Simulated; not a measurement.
# Ga2Rh2, PBE: a self-consistent calculation at fixed positions

Program: an electronic-structure code (development build), plane waves with its own PAW datasets. The cell is strained, with displaced atoms. It was generated, and needn't be a real material.

## Input

Lengths are in Å, energies in eV and positions fractional. Keys for the starting density, mixing and convergence are left out.

```yaml
crystal:
  lattice:
    - [5.982143, 0.04861, -0.07364]
    - [0.024305, 2.958599, -0.023809]
    - [-0.03682, -0.023809, 3.043233]
  atoms:
    - { symbol: Ga, position: [0.011532, 0.974923, 0.989752] }
    - { symbol: Ga, position: [0.512295, 0.013604, 0.989389] }
    - { symbol: Rh, position: [0.256452, 0.523278, 0.487036] }
    - { symbol: Rh, position: [0.756603, 0.47787, 0.515637] }
kpoints:
  mp_grid: { grid: [3, 6, 6], shift: [0.5, 0.5, 0.5] }
magnetization:
  spin_polarized: false
scf:
  occupations: { method: methfessel_paxton, width: 0.0415 }
  lower_state_search: "off"
hamiltonian:
  pseudopotentials: { kind: paw }
  xc: pbe
basis:
  ecutwfc: 420
```

## Result

- Free energy: -20374.2962 eV per cell, -5093.5740 eV per atom (its zero depends on the PAW datasets)
- Energy extrapolated to zero smearing: -20374.2962 eV per cell
- Valence electrons: 60
- k-points at the start of the run: 54
- Spin: not polarised

Electrons near each atom are the smooth valence density's integral over a sphere (radii in Å: Ga 1.40, Rh 1.40). The spheres may overlap, only waves up to 11 Å⁻¹ are summed, and the values aren't ionic charges.

| Atom | Electrons |
|---|---|
| Ga 1 | 12.49 |
| Ga 2 | 12.46 |
| Rh 3 | 16.56 |
| Rh 4 | 16.57 |

Long-wave Fourier components of the smooth valence density, as the integral over the cell of the density times exp(-iG·r), in electrons:

| h k l | d, Å | Re | Im |
|---|---|---|---|
| 1 0 0 | 5.980 | 0.02 | 0.05 |
| 0 0 1 | 3.042 | -3.41 | 1.40 |
| 2 0 0 | 2.990 | -3.44 | -0.96 |
| 0 1 0 | 2.958 | -3.13 | 0.73 |
| 1 0 -1 | 2.739 | 1.79 | 0.00 |
| 1 0 1 | 2.685 | -1.76 | 0.11 |
| 1 1 0 | 2.668 | 2.84 | 1.98 |
| 1 -1 0 | 2.635 | -2.96 | -1.90 |
| 2 0 -1 | 2.159 | 29.1 | -4.22 |
| 0 1 -1 | 2.138 | 28.7 | -0.36 |
| 2 1 0 | 2.120 | 28.6 | -2.86 |
| 2 0 1 | 2.107 | 28.6 | -2.50 |
| 0 1 1 | 2.104 | 28.5 | 1.28 |
| 2 -1 0 | 2.086 | 27.9 | -3.72 |

This state isn't known to be the ground state.
